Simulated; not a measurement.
# YAu2Si2, a composed functional: a self-consistent calculation at fixed positions

Program: an electronic-structure code (development build), plane waves with its own PAW datasets. The cell is a known structure type with other elements put in, at an estimated volume. It was generated, and needn't be a real material.

## Input

Lengths are in Å, energies in eV and positions fractional. Keys for the starting density, mixing and convergence are left out.

```yaml
crystal:
  lattice:
    - [0.0, 4.162565, 0.0]
    - [4.162565, 0.0, 0.0]
    - [2.081283, 2.081283, -5.090149]
  atoms:
    - { symbol: "Y", position: [0.0, 0.0, 0.0] }
    - { symbol: Au, position: [0.75, 0.25, 0.5] }
    - { symbol: Au, position: [0.25, 0.75, 0.5] }
    - { symbol: Si, position: [0.375, 0.375, 0.25] }
    - { symbol: Si, position: [0.625, 0.625, 0.75] }
kpoints:
  mp_grid: { grid: [5, 5, 4], shift: [0.0, 0.0, 0.5] }
magnetization:
  spin_polarized: false
scf:
  occupations: { method: fermi_dirac }
  lower_state_search: "off"
hamiltonian:
  pseudopotentials: { kind: paw }
  xc: { exchange: { rpw86: 0.59, pbe: 0.41 }, correlation: pbe }
basis:
  ecutwfc: 420
```

## Result

- Free energy: -31551.4265 eV per cell, -6310.2853 eV per atom (its zero depends on the PAW datasets)
- Energy extrapolated to zero smearing: -31551.4151 eV per cell
- Valence electrons: 57
- k-points at the start of the run: 30
- Spin: not polarised

Electrons near each atom are the smooth valence density's integral over a sphere (radii in Å: Y 1.40, Au 1.40, Si 1.40). The spheres may overlap, only waves up to 11 Å⁻¹ are summed, and the values aren't ionic charges.

| Atom | Electrons |
|---|---|
| Y 1 | 8.84 |
| Au 2 | 18.25 |
| Au 3 | 18.25 |
| Si 4 | 3.79 |
| Si 5 | 3.79 |

Long-wave Fourier components of the smooth valence density, as its integral over the cell times exp(-iG·r), in electrons:

| h k l | d, Å | Re | Im |
|---|---|---|---|
| 0 0 1 | 5.090 | -23.5 | 0.00 |
| 0 1 0 | 3.853 | 4.04 | 0.00 |
| 0 1 1 | 3.853 | 4.04 | 0.00 |
| 1 0 0 | 3.853 | 4.04 | 0.00 |
| 1 0 1 | 3.853 | 4.04 | 0.00 |
| 1 1 1 | 2.943 | -15.9 | 0.00 |
| 1 -1 0 | 2.943 | -15.9 | 0.00 |
| 0 1 2 | 2.630 | 5.35 | 0.00 |
| 0 1 -1 | 2.630 | 5.35 | 0.00 |
| 1 0 2 | 2.630 | 5.35 | 0.00 |
| 1 0 -1 | 2.630 | 5.35 | 0.00 |
| 1 1 0 | 2.548 | 24.0 | 0.00 |
| 1 1 2 | 2.548 | 24.0 | 0.00 |
| 1 -1 1 | 2.548 | 24.0 | 0.00 |

This state isn't known to be the ground state.
